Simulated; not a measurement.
# GdHgBPd3Nd, PBE: a self-consistent calculation at fixed positions

Program: an electronic-structure code (development build), plane waves with its own PAW datasets. The cell is a stack of two films. It was generated, and needn't be a real material.

## Input

Lengths are in Å, energies in eV and positions fractional. Keys for the starting density, mixing and convergence are left out.

```yaml
crystal:
  lattice:
    - [3.887974, -0.008627, 0.005213]
    - [-0.008627, 3.890358, 0.004367]
    - [0.011496, 0.009631, 8.420521]
  atoms:
    - { symbol: Gd, position: [0.12987, 0.82797, 0.285829] }
    - { symbol: Hg, position: [0.569586, 0.309832, 0.110804] }
    - { symbol: B, position: [0.534505, 0.910969, 0.580583] }
    - { symbol: Pd, position: [0.494109, 0.942343, 0.855704] }
    - { symbol: Pd, position: [0.033429, 0.89139, 0.600088] }
    - { symbol: Pd, position: [0.529707, 0.402771, 0.55765] }
    - { symbol: Nd, position: [0.991498, 0.375991, 0.865503] }
kpoints:
  mp_grid: { grid: [5, 5, 2], shift: [0.5, 0.0, 0.5] }
magnetization:
  spin_polarized: false
scf:
  occupations: { method: fermi_dirac, width: 0.1254 }
  lower_state_search: "off"
hamiltonian:
  pseudopotentials: { kind: paw }
  xc: pbe
basis:
  ecutwfc: 420
```

## Result

- Free energy: -51543.7579 eV per cell, -7363.3940 eV per atom (its zero depends on the PAW datasets)
- Energy extrapolated to zero smearing: -51542.7824 eV per cell
- Valence electrons: 109
- k-points at the start of the run: 25
- Spin: not polarised

Electrons near each atom are the smooth valence density's integral over a sphere (radii in Å: Gd 1.40, Hg 1.40, B 1.15, Pd 1.40, Nd 1.40). The spheres may overlap, only waves up to 11 Å⁻¹ are summed, and the values aren't ionic charges.

| Atom | Electrons |
|---|---|
| Gd 1 | 15.88 |
| Hg 2 | 18.88 |
| B 3 | 3.64 |
| Pd 4 | 17.63 |
| Pd 5 | 17.89 |
| Pd 6 | 17.72 |
| Nd 7 | 11.90 |

Long-wave Fourier components of the smooth valence density, as its integral over the cell times exp(-iG·r), in electrons:

| h k l | d, Å | Re | Im |
|---|---|---|---|
| 0 0 1 | 8.421 | -2.53 | 11.9 |
| 0 0 2 | 4.210 | 2.56 | -11.3 |
| 0 1 0 | 3.890 | 8.17 | -2.19 |
| 1 0 0 | 3.888 | -11.9 | -2.89 |
| 0 1 1 | 3.535 | -1.11 | -7.53 |
| 1 0 1 | 3.534 | -15.3 | 4.12 |
| 0 1 -1 | 3.529 | -0.57 | -19.8 |
| 1 0 -1 | 3.526 | -7.27 | 8.09 |
| 0 1 2 | 2.861 | -22.0 | -3.50 |
| 1 0 2 | 2.860 | -4.09 | 15.4 |
| 0 1 -2 | 2.854 | 0.74 | -21.8 |
| 1 0 -2 | 2.853 | -19.3 | 1.76 |
| 0 0 3 | 2.807 | -16.4 | 26.8 |
| 1 -1 0 | 2.756 | -5.01 | -28.8 |

This state isn't known to be the ground state.
